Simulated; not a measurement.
# As2Mn2Rh7Mg6N6H2, PBE: a self-consistent calculation at fixed positions

Program: an electronic-structure code (development build), plane waves with its own PAW datasets. The cell is a stack of two films. It was generated, and needn't be a real material.

## Input

Lengths are in Å, energies in eV and positions fractional. Keys for the starting density, mixing and convergence are left out.

```yaml
crystal:
  lattice:
    - [7.464567, -0.002806, -0.035829]
    - [0.570327, 4.760581, -0.001692]
    - [-0.04554, 0.00212, 9.763293]
  atoms:
    - { symbol: As, position: [0.591791, 0.535907, 0.086217] }
    - { symbol: As, position: [0.053118, 0.714981, 0.082081] }
    - { symbol: Mn, position: [0.317877, 0.132029, 0.287147] }
    - { symbol: Mn, position: [0.820048, 0.129231, 0.414781] }
    - { symbol: Rh, position: [0.426799, 0.844203, 0.086029] }
    - { symbol: Rh, position: [0.209332, 0.408337, 0.086087] }
    - { symbol: Rh, position: [0.827194, 0.622727, 0.079943] }
    - { symbol: Rh, position: [0.088226, 0.348157, 0.440955] }
    - { symbol: Rh, position: [0.553741, 0.894603, 0.438699] }
    - { symbol: Rh, position: [0.05889, 0.921265, 0.243762] }
    - { symbol: Rh, position: [0.587551, 0.352734, 0.250956] }
    - { symbol: Mg, position: [0.350976, 0.658103, 0.635666] }
    - { symbol: Mg, position: [0.346783, 0.169265, 0.8523] }
    - { symbol: Mg, position: [0.607871, 0.172426, 0.63269] }
    - { symbol: Mg, position: [0.609952, 0.664388, 0.85661] }
    - { symbol: Mg, position: [0.069856, 0.150648, 0.634755] }
    - { symbol: Mg, position: [0.071666, 0.669139, 0.854956] }
    - { symbol: "N", position: [0.341378, 0.156081, 0.64004] }
    - { symbol: "N", position: [0.341095, 0.668454, 0.851572] }
    - { symbol: "N", position: [0.671461, 0.65196, 0.634873] }
    - { symbol: "N", position: [0.67315, 0.163535, 0.855124] }
    - { symbol: "N", position: [0.027123, 0.655137, 0.638714] }
    - { symbol: "N", position: [0.014459, 0.159586, 0.859134] }
    - { symbol: H, position: [0.83938, 0.651856, 0.644605] }
    - { symbol: H, position: [0.845513, 0.167865, 0.853299] }
kpoints:
  mp_grid: { grid: [3, 4, 2], shift: [0.0, 0.5, 0.5] }
magnetization:
  spin_polarized: false
scf:
  occupations: { method: methfessel_paxton, width: 0.1159 }
  lower_state_search: "off"
hamiltonian:
  pseudopotentials: { kind: paw }
  xc: pbe
basis:
  ecutwfc: 420
```

## Result

- Free energy: -76172.7274 eV per cell, -3046.9091 eV per atom (its zero depends on the PAW datasets)
- Energy extrapolated to zero smearing: -76172.7267 eV per cell
- Valence electrons: 271
- k-points at the start of the run: 12
- Spin: not polarised

Electrons near each atom are the smooth valence density's integral over a sphere (radii in Å: As 1.40, Mn 1.40, Rh 1.40, Mg 1.40, N 1.02, H 0.66). The spheres may overlap, only waves up to 11 Å⁻¹ are summed, and the values aren't ionic charges.

| Atom | Electrons |
|---|---|
| As 1 | 18.67 |
| As 2 | 19.25 |
| Mn 3 | 14.90 |
| Mn 4 | 14.49 |
| Rh 5 | 17.29 |
| Rh 6 | 17.54 |
| Rh 7 | 18.25 |
| Rh 8 | 16.22 |
| Rh 9 | 16.13 |
| Rh 10 | 17.03 |
| Rh 11 | 17.13 |
| Mg 12 | 9.12 |
| Mg 13 | 9.23 |
| Mg 14 | 9.50 |
| Mg 15 | 9.54 |
| Mg 16 | 9.74 |
| Mg 17 | 9.63 |
| N 18 | 4.74 |
| N 19 | 4.77 |
| N 20 | 4.72 |
| N 21 | 4.65 |
| N 22 | 4.65 |
| N 23 | 4.66 |
| H 24 | 0.71 |
| H 25 | 0.77 |

Long-wave Fourier components of the smooth valence density, as its integral over the cell times exp(-iG·r), in electrons:

| h k l | d, Å | Re | Im |
|---|---|---|---|
| 0 0 1 | 9.763 | 19.4 | -36.5 |
| 1 0 0 | 7.412 | -8.86 | -16.4 |
| 1 0 -1 | 5.930 | -2.99 | -6.16 |
| 1 0 1 | 5.877 | -0.85 | -11.3 |
| 0 0 2 | 4.881 | 4.93 | -24.3 |
| 0 1 0 | 4.761 | -4.87 | 2.68 |
| 0 1 1 | 4.280 | -42.1 | 37.1 |
| 0 1 -1 | 4.278 | -32.1 | 44.1 |
| 1 1 0 | 4.241 | -12.1 | -8.00 |
| 1 0 -2 | 4.095 | 15.1 | 10.3 |
| 1 0 2 | 4.059 | -0.74 | 14.2 |
| 1 1 -1 | 3.897 | 2.61 | 5.08 |
| 1 1 1 | 3.883 | -0.23 | -0.02 |
| 1 -1 0 | 3.806 | 4.02 | -7.33 |

This state isn't known to be the ground state.
